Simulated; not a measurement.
# K4Br4O11, a composed functional: a self-consistent calculation at fixed positions

Program: an electronic-structure code (development build), plane waves with its own PAW datasets. The cell is a crystal's, with a point defect. It was generated, and needn't be a real material.

## Input

Lengths are in Å, energies in eV and positions fractional. Keys for the starting density, mixing and convergence are left out.

```yaml
crystal:
  lattice:
    - [2.891494, 5.210536, -0.055775]
    - [-6.089508, 3.592348, 5.570708]
    - [3.020316, -1.869534, 5.590491]
  atoms:
    - { symbol: K, position: [0.988089, 0.006552, 0.006766] }
    - { symbol: K, position: [0.008075, 0.509664, 0.985319] }
    - { symbol: K, position: [0.505854, 0.989046, 0.494221] }
    - { symbol: K, position: [0.487317, 0.506154, 0.478813] }
    - { symbol: Br, position: [0.987413, 0.239373, 0.471212] }
    - { symbol: Br, position: [0.997137, 0.740165, 0.503689] }
    - { symbol: Br, position: [0.494701, 0.243263, 0.99677] }
    - { symbol: Br, position: [0.500867, 0.744959, 0.97799] }
    - { symbol: O, position: [0.002218, 0.057403, 0.54333] }
    - { symbol: O, position: [0.994547, 0.560663, 0.53877] }
    - { symbol: O, position: [0.494231, 0.054815, 0.029584] }
    - { symbol: O, position: [0.229334, 0.278028, 0.325994] }
    - { symbol: O, position: [0.238883, 0.785129, 0.332866] }
    - { symbol: O, position: [0.714903, 0.274567, 0.837535] }
    - { symbol: O, position: [0.720701, 0.758301, 0.809833] }
    - { symbol: O, position: [0.280247, 0.267764, 0.828608] }
    - { symbol: O, position: [0.275882, 0.775143, 0.834915] }
    - { symbol: O, position: [0.77881, 0.273176, 0.315414] }
    - { symbol: O, position: [0.790479, 0.7632, 0.339272] }
kpoints:
  mp_grid: { grid: [3, 2, 3], shift: [0.5, 0.0, 0.5] }
magnetization:
  spin_polarized: false
scf:
  occupations: { method: fermi_dirac }
  lower_state_search: "off"
hamiltonian:
  pseudopotentials: { kind: paw }
  xc: { exchange: r2scan, correlation: pbesol }
total_charge: -1
basis:
  ecutwfc: 500
```

## Result

- Free energy: -23623.3347 eV per cell, -1243.3334 eV per atom (its zero depends on the PAW datasets)
- Energy extrapolated to zero smearing: -23623.2695 eV per cell
- Valence electrons: 131
- k-points at the start of the run: 10
- Spin: not polarised

Electrons near each atom are the smooth valence density's integral over a sphere (radii in Å: K 1.40, Br 1.40, O 0.95). The spheres may overlap, only waves up to 11 Å⁻¹ are summed, and the values aren't ionic charges.

| Atom | Electrons |
|---|---|
| K 1 | 7.81 |
| K 2 | 7.81 |
| K 3 | 7.82 |
| K 4 | 7.81 |
| Br 5 | 8.20 |
| Br 6 | 8.10 |
| Br 7 | 7.99 |
| Br 8 | 7.42 |
| O 9 | 5.77 |
| O 10 | 5.85 |
| O 11 | 5.74 |
| O 12 | 5.67 |
| O 13 | 5.60 |
| O 14 | 5.72 |
| O 15 | 5.70 |
| O 16 | 5.77 |
| O 17 | 5.84 |
| O 18 | 5.86 |
| O 19 | 5.84 |

Long-wave Fourier components of the smooth valence density, as its integral over the cell times exp(-iG·r), in electrons:

| h k l | d, Å | Re | Im |
|---|---|---|---|
| 0 1 0 | 8.953 | 5.33 | -0.61 |
| 0 0 1 | 6.585 | -5.35 | 1.07 |
| 1 0 0 | 5.955 | 4.79 | -0.24 |
| 0 1 1 | 5.583 | 2.27 | -5.57 |
| 0 1 -1 | 5.065 | 7.49 | -2.83 |
| 1 1 0 | 5.001 | -5.30 | 1.44 |
| 1 -1 0 | 4.917 | -5.07 | -1.76 |
| 1 0 -1 | 4.496 | -9.29 | 1.90 |
| 0 2 0 | 4.477 | -20.0 | -1.46 |
| 1 0 1 | 4.342 | -10.1 | -2.95 |
| 1 -1 -1 | 4.111 | -6.24 | -3.09 |
| 1 1 1 | 4.036 | -3.67 | 0.91 |
| 1 1 -1 | 3.931 | -3.46 | 3.27 |
| 0 2 1 | 3.891 | -1.21 | 1.62 |

This state isn't known to be the ground state.
